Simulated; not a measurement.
# Cu5Y, r2SCAN: a self-consistent calculation at fixed positions

Program: an electronic-structure code (development build), plane waves with its own PAW datasets. The cell matches entry 2106139 of the Crystallography Open Database, at 1.040 times its volume per atom.

## Input

Lengths are in Å, energies in eV and positions fractional. Keys for the starting density, mixing and convergence are left out.

```yaml
crystal:
  lattice:
    - [5.070914, 0.0, 0.0]
    - [-2.535457, 4.391544, 0.0]
    - [0.0, 0.0, 4.150956]
  atoms:
    - { symbol: Cu, position: [0.5, 0.0, 0.5] }
    - { symbol: Cu, position: [0.5, 0.5, 0.5] }
    - { symbol: Cu, position: [0.0, 0.5, 0.5] }
    - { symbol: Cu, position: [0.3333, 0.6667, 0.0] }
    - { symbol: Cu, position: [0.6666, 0.3333, 0.0] }
    - { symbol: "Y", position: [0.0, 0.0, 0.0] }
kpoints:
  mp_grid: { grid: [4, 4, 4], shift: [0.0, 0.0, 0.5] }
magnetization:
  spin_polarized: false
scf:
  occupations: { method: fermi_dirac }
  lower_state_search: "off"
hamiltonian:
  pseudopotentials: { kind: paw }
  xc: r2scan
basis:
  ecutwfc: 500
```

## Result

- Free energy: -37016.8734 eV per cell, -6169.4789 eV per atom (its zero depends on the PAW datasets)
- Energy extrapolated to zero smearing: -37016.7980 eV per cell
- Valence electrons: 106
- k-points at the start of the run: 14
- Spin: not polarised

Electrons near each atom are the smooth valence density's integral over a sphere (radii in Å: Cu 1.40, Y 1.40). The spheres may overlap, only waves up to 11 Å⁻¹ are summed, and the values aren't ionic charges.

| Atom | Electrons |
|---|---|
| Cu 1 | 18.77 |
| Cu 2 | 18.78 |
| Cu 3 | 18.78 |
| Cu 4 | 18.73 |
| Cu 5 | 18.73 |
| Y 6 | 8.81 |

Long-wave Fourier components of the smooth valence density, as its integral over the cell times exp(-iG·r), in electrons:

| h k l | d, Å | Re | Im |
|---|---|---|---|
| 0 1 0 | 4.391 | -26.0 | 0.00 |
| 1 0 0 | 4.391 | -26.0 | -0.01 |
| 1 -1 0 | 4.391 | -26.0 | -0.01 |
| 0 0 1 | 4.151 | -9.29 | 0.00 |
| 0 1 1 | 3.017 | 5.24 | 0.00 |
| 0 1 -1 | 3.017 | 5.24 | 0.00 |
| 1 0 1 | 3.017 | 5.23 | 0.00 |
| 1 0 -1 | 3.017 | 5.23 | 0.00 |
| 1 -1 1 | 3.017 | 5.23 | 0.00 |
| 1 -1 -1 | 3.017 | 5.23 | 0.00 |
| 1 1 0 | 2.535 | 17.5 | 0.01 |
| 1 -2 0 | 2.535 | 17.5 | 0.01 |
| 2 -1 0 | 2.535 | 17.5 | 0.02 |
| 0 2 0 | 2.196 | 27.7 | 0.00 |

This state isn't known to be the ground state.
